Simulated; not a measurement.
# Br6TeRb2, PBEsol: a self-consistent calculation at fixed positions

Program: an electronic-structure code (development build), plane waves with its own PAW datasets. The cell is a known structure type with other elements put in, at an estimated volume. It was generated, and needn't be a real material.

## Input

Lengths are in Å, energies in eV and positions fractional. Keys for the starting density, mixing and convergence are left out.

```yaml
crystal:
  lattice:
    - [0.0, 5.500802, 5.500802]
    - [5.500802, 0.0, 5.500802]
    - [5.500802, 5.500802, 0.0]
  atoms:
    - { symbol: Br, position: [0.7514, 0.2486, 0.2486] }
    - { symbol: Br, position: [0.2486, 0.7514, 0.2486] }
    - { symbol: Br, position: [0.2486, 0.7514, 0.7514] }
    - { symbol: Br, position: [0.7514, 0.2486, 0.7514] }
    - { symbol: Br, position: [0.2486, 0.2486, 0.7514] }
    - { symbol: Br, position: [0.7514, 0.7514, 0.2486] }
    - { symbol: Te, position: [0.0, 0.0, 0.0] }
    - { symbol: Rb, position: [0.25, 0.25, 0.25] }
    - { symbol: Rb, position: [0.75, 0.75, 0.75] }
kpoints:
  mp_grid: { grid: [3, 3, 3], shift: [0.0, 0.0, 0.0] }
magnetization:
  spin_polarized: false
scf:
  occupations: { method: fermi_dirac, width: 0.0197 }
  lower_state_search: "off"
hamiltonian:
  pseudopotentials: { kind: paw }
  xc: pbesol
basis:
  ecutwfc: 420
```

## Result

- Free energy: -29763.6881 eV per cell, -3307.0765 eV per atom (its zero depends on the PAW datasets)
- Energy extrapolated to zero smearing: -29763.6881 eV per cell
- Valence electrons: 76
- k-points at the start of the run: 4
- Spin: not polarised

Electrons near each atom are the smooth valence density's integral over a sphere (radii in Å: Br 1.40, Te 1.40, Rb 1.40). The spheres may overlap, only waves up to 11 Å⁻¹ are summed, and the values aren't ionic charges.

| Atom | Electrons |
|---|---|
| Br 1 | 6.02 |
| Br 2 | 6.02 |
| Br 3 | 6.02 |
| Br 4 | 6.02 |
| Br 5 | 6.02 |
| Br 6 | 6.02 |
| Te 7 | 13.80 |
| Rb 8 | 7.42 |
| Rb 9 | 7.42 |

Long-wave Fourier components of the smooth valence density, as its integral over the cell times exp(-iG·r), in electrons:

| h k l | d, Å | Re | Im |
|---|---|---|---|
| 0 0 1 | 6.352 | 14.0 | 0.00 |
| 0 1 0 | 6.352 | 14.0 | 0.00 |
| 1 0 0 | 6.352 | 14.0 | 0.00 |
| 1 1 1 | 6.352 | 14.0 | 0.00 |
| 0 1 1 | 5.501 | 10.3 | 0.00 |
| 1 0 1 | 5.501 | 10.3 | 0.00 |
| 1 1 0 | 5.501 | 10.3 | 0.00 |
| 0 1 -1 | 3.890 | 13.5 | 0.00 |
| 1 0 -1 | 3.890 | 13.5 | 0.00 |
| 1 1 2 | 3.890 | 13.5 | 0.00 |
| 1 2 1 | 3.890 | 13.5 | 0.00 |
| 1 -1 0 | 3.890 | 13.5 | 0.00 |
| 2 1 1 | 3.890 | 13.5 | 0.00 |
| 0 1 2 | 3.317 | 9.90 | 0.00 |

This state isn't known to be the ground state.
